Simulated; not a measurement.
# SmHCl3, r2SCAN: a self-consistent calculation at fixed positions

Program: an electronic-structure code (development build), plane waves with its own PAW datasets. The system is an isolated atom, molecule or cluster in a periodic box.

## Input

Lengths are in Å, energies in eV and positions fractional. Keys for the starting density, mixing and convergence are left out.

```yaml
crystal:
  lattice:
    - [15.771084, 0.0, 0.0]
    - [0.0, 14.137345, 0.0]
    - [0.0, 0.0, 15.971653]
  atoms:
    - { symbol: Sm, position: [0.483397496, 0.484924603, 0.49640973], spin: 5 }
    - { symbol: H, position: [0.359961162, 0.408292805, 0.465767507] }
    - { symbol: Cl, position: [0.573519339, 0.40155897, 0.355440831] }
    - { symbol: Cl, position: [0.640038838, 0.59844103, 0.541738958] }
    - { symbol: Cl, position: [0.392526056, 0.58556286, 0.644559169] }
kpoints:
  mp_grid: { grid: [1, 1, 1], shift: [0.0, 0.0, 0.0] }
magnetization:
  spin_polarized: true
scf:
  occupations: { method: methfessel_paxton, width: 0.0271 }
hamiltonian:
  pseudopotentials: { kind: paw }
  xc: r2scan
basis:
  ecutwfc: 500
```

## Result

- Free energy: -11527.1838 eV per cell, -2305.4368 eV per atom (its zero depends on the PAW datasets)
- Energy extrapolated to zero smearing: -11527.1838 eV per cell
- Valence electrons: 38
- k-points at the start of the run: 1
- Spin: collinear
- Total spin moment of the cell: about 4.0 μB

Electrons near each atom are the smooth valence density's integral over a sphere (radii in Å: Sm 1.40, H 0.66, Cl 1.28). The spheres may overlap, only waves up to 11 Å⁻¹ are summed, and the values aren't ionic charges. The spin moments are the program's own, from other spheres that don't overlap.

| Atom | Electrons | Spin moment, μB |
|---|---|---|
| Sm 1 | 13.44 | 5.32 |
| H 2 | 0.52 | -0.52 |
| Cl 3 | 6.10 | -0.18 |
| Cl 4 | 6.04 | -0.37 |
| Cl 5 | 6.05 | -0.31 |

Long-wave Fourier components of the smooth valence density, as its integral over the cell times exp(-iG·r), in electrons:

| h k l | d, Å | Re | Im |
|---|---|---|---|
| 0 0 1 | 15.972 | -31.3 | 1.25 |
| 1 0 0 | 15.771 | -31.7 | 1.88 |
| 0 1 0 | 14.137 | -33.0 | 1.65 |
| 1 0 1 | 11.222 | 30.6 | -2.15 |
| 1 0 -1 | 11.222 | 21.9 | -2.11 |
| 0 1 1 | 10.586 | 20.3 | -2.83 |
| 0 1 -1 | 10.586 | 34.7 | -0.49 |
| 1 1 0 | 10.527 | 28.2 | -1.02 |
| 1 -1 0 | 10.527 | 27.5 | -0.97 |
| 1 1 1 | 8.790 | -20.2 | 1.33 |
| 1 1 -1 | 8.790 | -24.5 | 1.72 |
| 1 -1 1 | 8.790 | -33.6 | 1.51 |
| 1 -1 -1 | 8.790 | -15.2 | 0.53 |
| 0 0 2 | 7.986 | 17.0 | -2.20 |

This state isn't known to be the ground state.
